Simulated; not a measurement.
# Mn2O2, PBE +U: a self-consistent calculation at fixed positions

Program: an electronic-structure code (development build), plane waves with its own PAW datasets. The cell is a known structure type with other elements put in, at an estimated volume. It was generated, and needn't be a real material.

## Input

Lengths are in Å, energies in eV and positions fractional. Keys for the starting density, mixing and convergence are left out.

```yaml
crystal:
  lattice:
    - [2.38565843, 2.38565843, 0.0]
    - [-2.38565843, 2.38565843, 0.0]
    - [0.0, 0.0, 4.77131687]
  atoms:
    - { symbol: Mn, position: [0.0, 0.0, 0.0], spin: 5.0 }
    - { symbol: Mn, position: [0.5, 0.5, 0.5], spin: -5.0 }
    - { symbol: O, position: [0.5, 0.0, 0.25] }
    - { symbol: O, position: [0.0, 0.5, 0.75] }
kpoints:
  mp_grid: { grid: [5, 5, 4], shift: [0.5, 0.5, 0.5] }
magnetization:
  spin_polarized: true
scf:
  occupations: { method: fermi_dirac, width: 0.0107 }
hamiltonian:
  pseudopotentials: { kind: paw }
  xc: pbe
  hubbard:
    projectors: all-electron-ortho-atomic
    sites: [{ species: Mn, l: d, u_eff: 6.77 }]
basis:
  ecutwfc: 420
```

## Result

- Free energy: -8930.5133 eV per cell, -2232.6283 eV per atom (its zero depends on the PAW datasets)
- Energy extrapolated to zero smearing: -8930.5133 eV per cell
- Valence electrons: 42
- k-points at the start of the run: 12
- Spin: collinear
- Total spin moment of the cell: about 0.0 μB

Electrons near each atom are the smooth valence density's integral over a sphere (radii in Å: Mn 1.40, O 0.95). The spheres may overlap, only waves up to 11 Å⁻¹ are summed, and the values aren't ionic charges. The spin moments are the program's own, from other spheres that don't overlap.

| Atom | Electrons | Spin moment, μB |
|---|---|---|
| Mn 1 | 14.28 | 4.09 |
| Mn 2 | 14.28 | -4.09 |
| O 3 | 5.73 | 0.00 |
| O 4 | 5.73 | 0.00 |

Long-wave Fourier components of the smooth valence density, as its integral over the cell times exp(-iG·r), in electrons:

| h k l | d, Å | Re | Im |
|---|---|---|---|
| 0 1 1 | 2.755 | 19.6 | -8.62 |
| 0 1 -1 | 2.755 | 19.6 | 8.62 |
| 1 0 1 | 2.755 | 19.6 | 8.62 |
| 1 0 -1 | 2.755 | 19.6 | -8.62 |
| 0 0 2 | 2.386 | 10.2 | 0.00 |
| 1 1 0 | 2.386 | 10.2 | 0.00 |
| 1 -1 0 | 2.386 | 10.2 | 0.00 |
| 1 1 2 | 1.687 | 17.1 | 0.00 |
| 1 1 -2 | 1.687 | 17.1 | 0.00 |
| 1 -1 2 | 1.687 | 17.1 | 0.00 |
| 1 -1 -2 | 1.687 | 17.1 | 0.00 |
| 0 2 0 | 1.687 | 17.1 | 0.00 |
| 2 0 0 | 1.687 | 17.1 | 0.00 |
| 0 1 3 | 1.439 | 9.89 | 3.19 |

This state isn't known to be the ground state.
